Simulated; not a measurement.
# CrP, PBE: a self-consistent calculation at fixed positions

Program: an electronic-structure code (development build), plane waves with its own PAW datasets. The cell is a known structure type with other elements put in, at an estimated volume. It was generated, and needn't be a real material.

## Input

Lengths are in Å, energies in eV and positions fractional. Keys for the starting density, mixing and convergence are left out.

```yaml
crystal:
  lattice:
    - [0.0, 2.47136364, 2.47136364]
    - [2.47136364, 0.0, 2.47136364]
    - [2.47136364, 2.47136364, 0.0]
  atoms:
    - { symbol: Cr, position: [0.0, 0.0, 0.0], spin: 3.0 }
    - { symbol: P, position: [0.5, 0.5, 0.5] }
kpoints:
  mp_grid: { grid: [6, 6, 6], shift: [0.0, 0.0, 0.0] }
magnetization:
  spin_polarized: true
scf:
  occupations: { method: fermi_dirac }
hamiltonian:
  pseudopotentials: { kind: paw }
  xc: pbe
basis:
  ecutwfc: 420
```

## Result

- Free energy: -4133.8060 eV per cell, -2066.9030 eV per atom (its zero depends on the PAW datasets)
- Energy extrapolated to zero smearing: -4133.7813 eV per cell
- Valence electrons: 19
- k-points at the start of the run: 16
- Spin: collinear
- Total spin moment of the cell: about 2.8 μB

Electrons near each atom are the smooth valence density's integral over a sphere (radii in Å: Cr 1.40, P 1.39). The spheres may overlap, only waves up to 11 Å⁻¹ are summed, and the values aren't ionic charges. The spin moments are the program's own, from other spheres that don't overlap.

| Atom | Electrons | Spin moment, μB |
|---|---|---|
| Cr 1 | 13.39 | 2.65 |
| P 2 | 4.75 | -0.13 |

Long-wave Fourier components of the smooth valence density, as the integral over the cell of the density times exp(-iG·r), in electrons:

| h k l | d, Å | Re | Im |
|---|---|---|---|
| 0 0 1 | 2.854 | 7.47 | 0.00 |
| 0 1 0 | 2.854 | 7.47 | 0.00 |
| 1 0 0 | 2.854 | 7.47 | 0.00 |
| 1 1 1 | 2.854 | 7.47 | 0.00 |
| 0 1 1 | 2.471 | 9.11 | 0.00 |
| 1 0 1 | 2.471 | 9.11 | 0.00 |
| 1 1 0 | 2.471 | 9.11 | 0.00 |
| 0 1 -1 | 1.748 | 5.66 | 0.00 |
| 1 0 -1 | 1.748 | 5.66 | 0.00 |
| 1 1 2 | 1.748 | 5.66 | 0.00 |
| 1 2 1 | 1.748 | 5.66 | 0.00 |
| 1 -1 0 | 1.748 | 5.66 | 0.00 |
| 2 1 1 | 1.748 | 5.66 | 0.00 |
| 0 1 2 | 1.490 | 4.67 | 0.00 |

This state isn't known to be the ground state.
